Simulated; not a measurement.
# In4IrO2, r2SCAN: a self-consistent calculation at fixed positions

Program: an electronic-structure code (development build), plane waves with its own PAW datasets. The system is an isolated atom, molecule or cluster in a periodic box.

## Input

Lengths are in Å, energies in eV and positions fractional. Keys for the starting density, mixing and convergence are left out.

```yaml
crystal:
  lattice:
    - [12.246677, 0.0, 0.0]
    - [0.0, 10.664243, 0.0]
    - [0.0, 0.0, 11.289463]
  atoms:
    - { symbol: In, position: [0.542661606, 0.418016946, 0.548175625], spin: 0.12 }
    - { symbol: In, position: [0.70937679, 0.614855964, 0.455149345], spin: 0.12 }
    - { symbol: In, position: [0.674104495, 0.365541858, 0.315264646], spin: 0.12 }
    - { symbol: In, position: [0.578261136, 0.666252121, 0.684735354], spin: 0.12 }
    - { symbol: Ir, position: [0.29062321, 0.479928506, 0.532281904], spin: 0.12 }
    - { symbol: O, position: [0.38267929, 0.333747879, 0.459083422], spin: 0.12 }
    - { symbol: O, position: [0.419535224, 0.58319567, 0.597823093], spin: 0.12 }
kpoints:
  mp_grid: { grid: [1, 1, 1], shift: [0.0, 0.0, 0.0] }
magnetization:
  spin_polarized: true
scf:
  occupations: { method: fermi_dirac }
  lower_state_search: "off"
hamiltonian:
  pseudopotentials: { kind: paw }
  xc: r2scan
basis:
  ecutwfc: 500
```

## Result

- Free energy: -35521.4038 eV per cell, -5074.4863 eV per atom (its zero depends on the PAW datasets)
- Valence electrons: 81
- Spin: collinear
- Total spin moment of the cell: about 3.0 μB

Electrons near each atom are the smooth valence density's integral over a sphere (radii in Å: In 1.40, Ir 1.40, O 0.95). The spheres may overlap, only waves up to 11 Å⁻¹ are summed, and the values aren't ionic charges. The spin moments are the program's own, from other spheres that don't overlap.

| Atom | Electrons | Spin moment, μB |
|---|---|---|
| In 1 | 11.30 | 0.02 |
| In 2 | 11.32 | 0.24 |
| In 3 | 11.26 | 0.20 |
| In 4 | 11.27 | 0.03 |
| Ir 5 | 15.54 | 0.55 |
| O 6 | 5.43 | 0.21 |
| O 7 | 5.53 | 0.04 |

Long-wave Fourier components of the smooth valence density, as its integral over the cell times exp(-iG·r), in electrons:

| h k l | d, Å | Re | Im |
|---|---|---|---|
| 1 0 0 | 12.247 | -45.6 | 9.23 |
| 0 0 1 | 11.290 | -60.1 | 5.36 |
| 0 1 0 | 10.664 | -58.4 | -0.78 |
| 1 0 1 | 8.301 | 42.9 | -9.16 |
| 1 0 -1 | 8.301 | 22.1 | 10.3 |
| 1 1 0 | 8.042 | 24.5 | -1.24 |
| 1 -1 0 | 8.042 | 38.4 | -1.99 |
| 0 1 1 | 7.752 | 29.7 | -2.14 |
| 0 1 -1 | 7.752 | 61.7 | 6.06 |
| 1 1 1 | 6.550 | -12.8 | -8.11 |
| 1 1 -1 | 6.550 | -18.2 | -6.11 |
| 1 -1 1 | 6.550 | -52.6 | 13.4 |
| 1 -1 -1 | 6.550 | -11.5 | -14.1 |
| 2 0 0 | 6.123 | -9.85 | -11.3 |

This state isn't known to be the ground state.
